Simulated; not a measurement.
# Ba2V2P2F2, r2SCAN +U: a self-consistent calculation at fixed positions

Program: an electronic-structure code (development build), plane waves with its own PAW datasets. The cell is a known structure type with other elements put in, at an estimated volume. It was generated, and needn't be a real material.

## Input

Lengths are in Å, energies in eV and positions fractional. Keys for the starting density, mixing and convergence are left out.

```yaml
crystal:
  lattice:
    - [4.181891, 0.0, 0.0]
    - [0.0, 4.181891, 0.0]
    - [0.0, 0.0, 9.51557]
  atoms:
    - { symbol: Ba, position: [0.25, 0.25, 0.33177] }
    - { symbol: Ba, position: [0.75, 0.75, 0.66823] }
    - { symbol: V, position: [0.25, 0.75, 0.0], spin: 2.0 }
    - { symbol: V, position: [0.75, 0.25, 0.0], spin: 2.0 }
    - { symbol: P, position: [0.75, 0.75, 0.1491] }
    - { symbol: P, position: [0.25, 0.25, 0.8509] }
    - { symbol: F, position: [0.25, 0.75, 0.5] }
    - { symbol: F, position: [0.75, 0.25, 0.5] }
kpoints:
  mp_grid: { grid: [4, 4, 2], shift: [0.5, 0.5, 0.0] }
magnetization:
  spin_polarized: true
scf:
  occupations: { method: fermi_dirac }
hamiltonian:
  pseudopotentials: { kind: paw }
  xc: r2scan
  hubbard:
    projectors: all-electron-ortho-atomic
    sites: [{ species: V, l: d, u_eff: 1.38 }]
    double_counting: amf
basis:
  ecutwfc: 500
```

## Result

- Free energy: -20912.7680 eV per cell, -2614.0960 eV per atom (its zero depends on the PAW datasets)
- Energy extrapolated to zero smearing: -20912.7347 eV per cell
- Valence electrons: 70
- k-points at the start of the run: 16 (the crystal's symmetry wasn't imposed)
- Spin: collinear
- Total spin moment of the cell: about 0.0 μB

Electrons near each atom are the smooth valence density's integral over a sphere (radii in Å: Ba 1.40, V 1.40, P 1.39, F 0.96). The spheres may overlap, only waves up to 11 Å⁻¹ are summed, and the values aren't ionic charges. The spin moments are the program's own, from other spheres that don't overlap.

| Atom | Electrons | Spin moment, μB |
|---|---|---|
| Ba 1 | 7.37 | 0.00 |
| Ba 2 | 7.37 | 0.00 |
| V 3 | 12.07 | -1.65 |
| V 4 | 12.07 | 1.65 |
| P 5 | 4.67 | 0.00 |
| P 6 | 4.66 | 0.00 |
| F 7 | 6.74 | 0.00 |
| F 8 | 6.74 | 0.00 |

Long-wave Fourier components of the smooth valence density, as its integral over the cell times exp(-iG·r), in electrons:

| h k l | d, Å | Re | Im |
|---|---|---|---|
| 0 0 1 | 9.516 | 7.71 | -0.02 |
| 0 0 2 | 4.758 | 25.7 | -0.02 |
| 0 1 1 | 3.829 | -4.11 | 0.00 |
| 0 1 -1 | 3.829 | 4.11 | 0.00 |
| 1 0 1 | 3.829 | -4.11 | 0.00 |
| 1 0 -1 | 3.829 | 4.11 | 0.00 |
| 0 0 3 | 3.172 | 9.47 | -0.03 |
| 0 1 2 | 3.141 | 10.2 | 0.00 |
| 0 1 -2 | 3.141 | -10.2 | 0.00 |
| 1 0 2 | 3.141 | 10.2 | 0.00 |
| 1 0 -2 | 3.141 | -10.2 | 0.00 |
| 1 1 0 | 2.957 | 17.2 | 0.00 |
| 1 -1 0 | 2.957 | -17.2 | 0.00 |
| 1 1 1 | 2.824 | 6.32 | 0.00 |

This state isn't known to be the ground state.
